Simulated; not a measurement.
# Zn2CSb2, a composed functional: a self-consistent calculation at fixed positions

Program: an electronic-structure code (development build), plane waves with its own PAW datasets. The cell is a known structure type with other elements put in, at an estimated volume. It was generated, and needn't be a real material.

## Input

Lengths are in Å, energies in eV and positions fractional. Keys for the starting density, mixing and convergence are left out.

```yaml
crystal:
  lattice:
    - [4.185779, 0.0, 0.0]
    - [-2.09289, 3.624992, 0.0]
    - [0.0, 0.0, 7.03505]
  atoms:
    - { symbol: Zn, position: [0.3333, 0.6667, 0.6307] }
    - { symbol: Zn, position: [0.6667, 0.3333, 0.3693] }
    - { symbol: C, position: [0.0, 0.0, 0.0] }
    - { symbol: Sb, position: [0.3333, 0.6667, 0.2571] }
    - { symbol: Sb, position: [0.6667, 0.3333, 0.7429] }
kpoints:
  mp_grid: { grid: [5, 5, 3], shift: [0.0, 0.0, 0.5] }
magnetization:
  spin_polarized: false
scf:
  occupations: { method: fermi_dirac }
  lower_state_search: "off"
hamiltonian:
  pseudopotentials: { kind: paw }
  xc: { exchange: { b88: 0.41, slater: 0.59 }, correlation: lyp }
basis:
  ecutwfc: 420
```

## Result

- Free energy: -19492.2862 eV per cell, -3898.4572 eV per atom (its zero depends on the PAW datasets)
- Energy extrapolated to zero smearing: -19492.2473 eV per cell
- Valence electrons: 58
- k-points at the start of the run: 24
- Spin: not polarised

Electrons near each atom are the smooth valence density's integral over a sphere (radii in Å: Zn 1.40, C 1.06, Sb 1.40). The spheres may overlap, only waves up to 11 Å⁻¹ are summed, and the values aren't ionic charges.

| Atom | Electrons |
|---|---|
| Zn 1 | 11.52 |
| Zn 2 | 11.52 |
| C 3 | 3.00 |
| Sb 4 | 13.24 |
| Sb 5 | 13.24 |

Long-wave Fourier components of the smooth valence density, as its integral over the cell times exp(-iG·r), in electrons:

| h k l | d, Å | Re | Im |
|---|---|---|---|
| 0 0 1 | 7.035 | -12.6 | 0.00 |
| 1 0 0 | 3.625 | -16.8 | 0.00 |
| 0 1 0 | 3.625 | -16.8 | 0.00 |
| 1 -1 0 | 3.625 | -16.8 | 0.00 |
| 0 0 2 | 3.518 | -18.6 | 0.00 |
| 0 1 1 | 3.222 | 13.9 | 0.00 |
| 0 1 -1 | 3.222 | 3.63 | 0.00 |
| 1 0 1 | 3.222 | 3.63 | 0.00 |
| 1 0 -1 | 3.222 | 13.9 | 0.00 |
| 1 -1 1 | 3.222 | 13.9 | 0.00 |
| 1 -1 -1 | 3.222 | 3.64 | 0.00 |
| 0 1 2 | 2.524 | 21.6 | 0.00 |
| 0 1 -2 | 2.524 | -2.11 | 0.00 |
| 1 0 2 | 2.524 | -2.11 | 0.00 |

This state isn't known to be the ground state.
